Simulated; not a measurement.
# Bi2Zr2Pt2, PBE: a self-consistent calculation at fixed positions

Program: an electronic-structure code (development build), plane waves with its own PAW datasets. The cell is a known structure type with other elements put in, at an estimated volume. It was generated, and needn't be a real material.

## Input

Lengths are in Å, energies in eV and positions fractional. Keys for the starting density, mixing and convergence are left out.

```yaml
crystal:
  lattice:
    - [4.397866, 0.0, 0.0]
    - [-2.198933, 3.808667, 0.0]
    - [0.0, 0.0, 7.339395]
  atoms:
    - { symbol: Bi, position: [0.3333, 0.6667, 0.25] }
    - { symbol: Bi, position: [0.6666, 0.3333, 0.75] }
    - { symbol: Zr, position: [0.3333, 0.6667, 0.75] }
    - { symbol: Zr, position: [0.6666, 0.3333, 0.25] }
    - { symbol: Pt, position: [0.0, 0.0, 0.0] }
    - { symbol: Pt, position: [0.0, 0.0, 0.5] }
kpoints:
  mp_grid: { grid: [5, 5, 3], shift: [0.0, 0.0, 0.5] }
magnetization:
  spin_polarized: false
scf:
  occupations: { method: fermi_dirac }
  lower_state_search: "off"
hamiltonian:
  pseudopotentials: { kind: paw }
  xc: pbe
basis:
  ecutwfc: 420
```

## Result

- Free energy: -58202.9296 eV per cell, -9700.4883 eV per atom (its zero depends on the PAW datasets)
- Energy extrapolated to zero smearing: -58202.8348 eV per cell
- Valence electrons: 90
- k-points at the start of the run: 18
- Spin: not polarised

Electrons near each atom are the smooth valence density's integral over a sphere (radii in Å: Bi 1.40, Zr 1.40, Pt 1.40). The spheres may overlap, only waves up to 11 Å⁻¹ are summed, and the values aren't ionic charges.

| Atom | Electrons |
|---|---|
| Bi 1 | 13.31 |
| Bi 2 | 13.31 |
| Zr 3 | 10.42 |
| Zr 4 | 10.42 |
| Pt 5 | 16.91 |
| Pt 6 | 16.91 |

Long-wave Fourier components of the smooth valence density, as its integral over the cell times exp(-iG·r), in electrons:

| h k l | d, Å | Re | Im |
|---|---|---|---|
| 0 1 0 | 3.809 | 8.89 | 0.00 |
| 1 0 0 | 3.809 | 8.88 | -0.01 |
| 1 -1 0 | 3.809 | 8.88 | -0.01 |
| 0 0 2 | 3.670 | -8.25 | 0.00 |
| 0 1 1 | 3.381 | 3.75 | 0.00 |
| 0 1 -1 | 3.381 | -3.75 | 0.00 |
| 1 0 1 | 3.381 | -3.75 | 0.00 |
| 1 0 -1 | 3.381 | 3.75 | 0.00 |
| 1 -1 1 | 3.381 | 3.75 | 0.00 |
| 1 -1 -1 | 3.381 | -3.75 | 0.00 |
| 0 1 2 | 2.643 | 30.9 | 0.00 |
| 0 1 -2 | 2.643 | 30.9 | 0.00 |
| 1 0 2 | 2.643 | 30.9 | 0.00 |
| 1 0 -2 | 2.643 | 30.9 | 0.00 |

This state isn't known to be the ground state.
